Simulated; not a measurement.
# Ga4Ba, PBE0: a self-consistent calculation at fixed positions

Program: an electronic-structure code (development build), plane waves with its own PAW datasets. The cell is strained, with displaced atoms. It was generated, and needn't be a real material.

## Input

Lengths are in Å, energies in eV and positions fractional. Keys for the starting density, mixing and convergence are left out.

```yaml
crystal:
  lattice:
    - [-0.056921, 4.636633, -0.018572]
    - [4.549984, -0.056921, 0.019405]
    - [2.223531, 2.31187, -5.46085]
  atoms:
    - { symbol: Ga, position: [0.782922, 0.263854, 0.485041] }
    - { symbol: Ga, position: [0.260696, 0.754145, 0.479606] }
    - { symbol: Ga, position: [0.388341, 0.363107, 0.242831] }
    - { symbol: Ga, position: [0.61305, 0.624433, 0.7507] }
    - { symbol: Ba, position: [0.000472, 0.98943, 0.00578] }
kpoints:
  mp_grid: { grid: [3, 3, 2], shift: [0, 0, 0] }
magnetization:
  spin_polarized: false
scf:
  occupations: { method: fermi_dirac }
hamiltonian:
  pseudopotentials: { kind: paw }
  xc: pbe0
basis:
  ecutwfc: 420
```

## Result

The hybrid ran on the mesh above. Its free energy and density were then corrected to a 4×4×4 mesh, by adding the change that a PBE run showed between the two meshes.

- Free energy: -21089.5262 eV per cell, -4217.9052 eV per atom (its zero depends on the PAW datasets)
- Valence electrons: 62
- k-points at the start of the run: 10
- Spin: not polarised

Electrons near each atom are the smooth valence density's integral over a sphere (radii in Å: Ga 1.40, Ba 1.40). The spheres may overlap, only waves up to 11 Å⁻¹ are summed, and the values aren't ionic charges.

| Atom | Electrons |
|---|---|
| Ga 1 | 11.97 |
| Ga 2 | 11.96 |
| Ga 3 | 12.08 |
| Ga 4 | 11.97 |
| Ba 5 | 7.35 |

Long-wave Fourier components of the smooth valence density, as the integral over the cell of the density times exp(-iG·r), in electrons:

| h k l | d, Å | Re | Im |
|---|---|---|---|
| 0 0 1 | 5.461 | -15.3 | -2.78 |
| 1 0 1 | 4.279 | -10.5 | -0.40 |
| 1 0 0 | 4.255 | -9.20 | -0.14 |
| 0 1 0 | 4.212 | -9.62 | -0.17 |
| 0 1 1 | 4.187 | -9.37 | -0.72 |
| 1 -1 0 | 3.288 | 3.80 | 0.44 |
| 1 1 1 | 3.207 | 3.85 | 2.69 |
| 1 0 2 | 2.874 | 17.9 | 0.40 |
| 0 1 -1 | 2.854 | 15.9 | 0.51 |
| 1 0 -1 | 2.852 | 13.3 | 0.06 |
| 1 -1 1 | 2.831 | 19.0 | 0.26 |
| 0 1 2 | 2.831 | 13.2 | 0.71 |
| 1 -1 -1 | 2.802 | 22.5 | -3.58 |
| 1 1 0 | 2.766 | 20.6 | -3.12 |

This state isn't known to be the ground state.
